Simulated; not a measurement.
# Au6In2, r2SCAN: a self-consistent calculation at fixed positions

Program: an electronic-structure code (development build), plane waves with its own PAW datasets. The cell is disordered. It was generated, and needn't be a real material.

## Input

Lengths are in Å, energies in eV and positions fractional. Keys for the starting density, mixing and convergence are left out.

```yaml
crystal:
  lattice:
    - [4.621819, 0.036457, -1.305905]
    - [-0.442213, 6.674333, -0.566725]
    - [0.746114, 0.887006, 4.913152]
  atoms:
    - { symbol: Au, position: [0.941261, 0.256893, 0.306901] }
    - { symbol: Au, position: [0.451885, 0.093141, 0.440212] }
    - { symbol: In, position: [0.797117, 0.99485, 0.912615] }
    - { symbol: In, position: [0.342246, 0.255559, 0.910028] }
    - { symbol: Au, position: [0.783074, 0.766149, 0.469713] }
    - { symbol: Au, position: [0.766696, 0.580435, 0.972303] }
    - { symbol: Au, position: [0.315901, 0.565828, 0.260533] }
    - { symbol: Au, position: [0.272654, 0.807704, 0.798402] }
kpoints:
  mp_grid: { grid: [4, 3, 4], shift: [0.0, 0.5, 0.0] }
magnetization:
  spin_polarized: false
scf:
  occupations: { method: fermi_dirac }
  lower_state_search: "off"
hamiltonian:
  pseudopotentials: { kind: paw }
  xc: r2scan
basis:
  ecutwfc: 500
```

## Result

- Free energy: -90203.9898 eV per cell, -11275.4987 eV per atom (its zero depends on the PAW datasets)
- Energy extrapolated to zero smearing: -90203.9418 eV per cell
- Valence electrons: 140
- k-points at the start of the run: 26
- Spin: not polarised

Electrons near each atom are the smooth valence density's integral over a sphere (radii in Å: Au 1.40, In 1.40). The spheres may overlap, only waves up to 11 Å⁻¹ are summed, and the values aren't ionic charges.

| Atom | Electrons |
|---|---|
| Au 1 | 17.94 |
| Au 2 | 18.00 |
| In 3 | 11.57 |
| In 4 | 11.45 |
| Au 5 | 17.91 |
| Au 6 | 17.94 |
| Au 7 | 17.88 |
| Au 8 | 17.94 |

Long-wave Fourier components of the smooth valence density, as its integral over the cell times exp(-iG·r), in electrons:

| h k l | d, Å | Re | Im |
|---|---|---|---|
| 0 1 0 | 6.688 | 1.63 | 10.6 |
| 0 0 1 | 4.995 | 1.03 | -10.6 |
| 1 0 0 | 4.766 | -6.55 | 3.24 |
| 0 1 1 | 4.164 | -32.3 | 18.0 |
| 1 -1 0 | 3.925 | 1.95 | 2.40 |
| 0 1 -1 | 3.858 | 2.37 | -14.8 |
| 1 1 0 | 3.840 | -12.7 | 0.06 |
| 1 0 -1 | 3.673 | 0.98 | 5.08 |
| 0 2 0 | 3.344 | -14.4 | -18.8 |
| 1 -1 -1 | 3.328 | -16.6 | -3.17 |
| 1 0 1 | 3.260 | 6.88 | -4.64 |
| 1 1 -1 | 3.121 | 12.6 | -5.12 |
| 1 1 1 | 2.973 | 12.8 | -4.07 |
| 1 -1 1 | 2.890 | 25.7 | -3.82 |

This state isn't known to be the ground state.
